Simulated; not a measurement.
# Cl8SbI3, PBE: a self-consistent calculation at fixed positions

Program: an electronic-structure code (development build), plane waves with its own PAW datasets. The cell is strained, with displaced atoms. It was generated, and needn't be a real material.

## Input

Lengths are in Å, energies in eV and positions fractional. Keys for the starting density, mixing and convergence are left out.

```yaml
crystal:
  lattice:
    - [6.977663, 0.036649, -0.037928]
    - [1.061444, 6.807147, 0.055418]
    - [0.916106, 0.149446, 7.506573]
  atoms:
    - { symbol: Cl, position: [0.497584, 0.244174, 0.922719] }
    - { symbol: Cl, position: [0.495567, 0.756511, 0.079389] }
    - { symbol: Cl, position: [0.828658, 0.233597, 0.494531] }
    - { symbol: Cl, position: [0.181859, 0.784751, 0.493739] }
    - { symbol: Cl, position: [0.717073, 0.706724, 0.436504] }
    - { symbol: Cl, position: [0.283605, 0.297998, 0.563864] }
    - { symbol: Sb, position: [0.003761, 0.497944, 0.500053] }
    - { symbol: I, position: [0.011966, 0.993197, 0.996682] }
    - { symbol: I, position: [0.668888, 0.228432, 0.168005] }
    - { symbol: I, position: [0.35623, 0.769838, 0.831513] }
    - { symbol: Cl, position: [0.114193, 0.461372, 0.197995] }
    - { symbol: Cl, position: [0.900384, 0.534832, 0.798951] }
kpoints:
  mp_grid: { grid: [3, 3, 3], shift: [0.0, 0.0, 0.5] }
magnetization:
  spin_polarized: false
scf:
  occupations: { method: fermi_dirac }
  lower_state_search: "off"
hamiltonian:
  pseudopotentials: { kind: paw }
  xc: pbe
total_charge: -1
basis:
  ecutwfc: 420
```

## Result

- Free energy: -37657.9153 eV per cell, -3138.1596 eV per atom (its zero depends on the PAW datasets)
- Energy extrapolated to zero smearing: -37657.8234 eV per cell
- Valence electrons: 123
- k-points at the start of the run: 14
- Spin: not polarised

Electrons near each atom are the smooth valence density's integral over a sphere (radii in Å: Cl 1.28, Sb 1.40, I 1.40). The spheres may overlap, only waves up to 11 Å⁻¹ are summed, and the values aren't ionic charges.

| Atom | Electrons |
|---|---|
| Cl 1 | 6.24 |
| Cl 2 | 6.32 |
| Cl 3 | 6.28 |
| Cl 4 | 6.22 |
| Cl 5 | 6.28 |
| Cl 6 | 6.30 |
| Sb 7 | 13.46 |
| I 8 | 15.08 |
| I 9 | 15.07 |
| I 10 | 15.15 |
| Cl 11 | 6.29 |
| Cl 12 | 6.30 |

Long-wave Fourier components of the smooth valence density, as its integral over the cell times exp(-iG·r), in electrons:

| h k l | d, Å | Re | Im |
|---|---|---|---|
| 0 0 1 | 7.510 | 7.88 | -0.15 |
| 1 0 0 | 6.847 | 11.9 | -1.03 |
| 0 1 0 | 6.799 | -7.13 | 0.31 |
| 1 0 1 | 5.362 | 2.10 | -1.48 |
| 1 1 0 | 5.249 | 13.0 | -2.28 |
| 0 1 1 | 5.113 | 8.86 | 0.57 |
| 0 1 -1 | 4.971 | 41.9 | 0.62 |
| 1 0 -1 | 4.803 | -31.7 | 0.71 |
| 1 1 1 | 4.534 | 41.7 | -1.70 |
| 1 -1 0 | 4.489 | -26.2 | 1.06 |
| 1 1 -1 | 4.102 | 16.2 | 1.02 |
| 1 -1 1 | 3.947 | 10.4 | 0.28 |
| 1 -1 -1 | 3.765 | 7.00 | -1.68 |
| 0 0 2 | 3.755 | 22.7 | 0.90 |

This state isn't known to be the ground state.
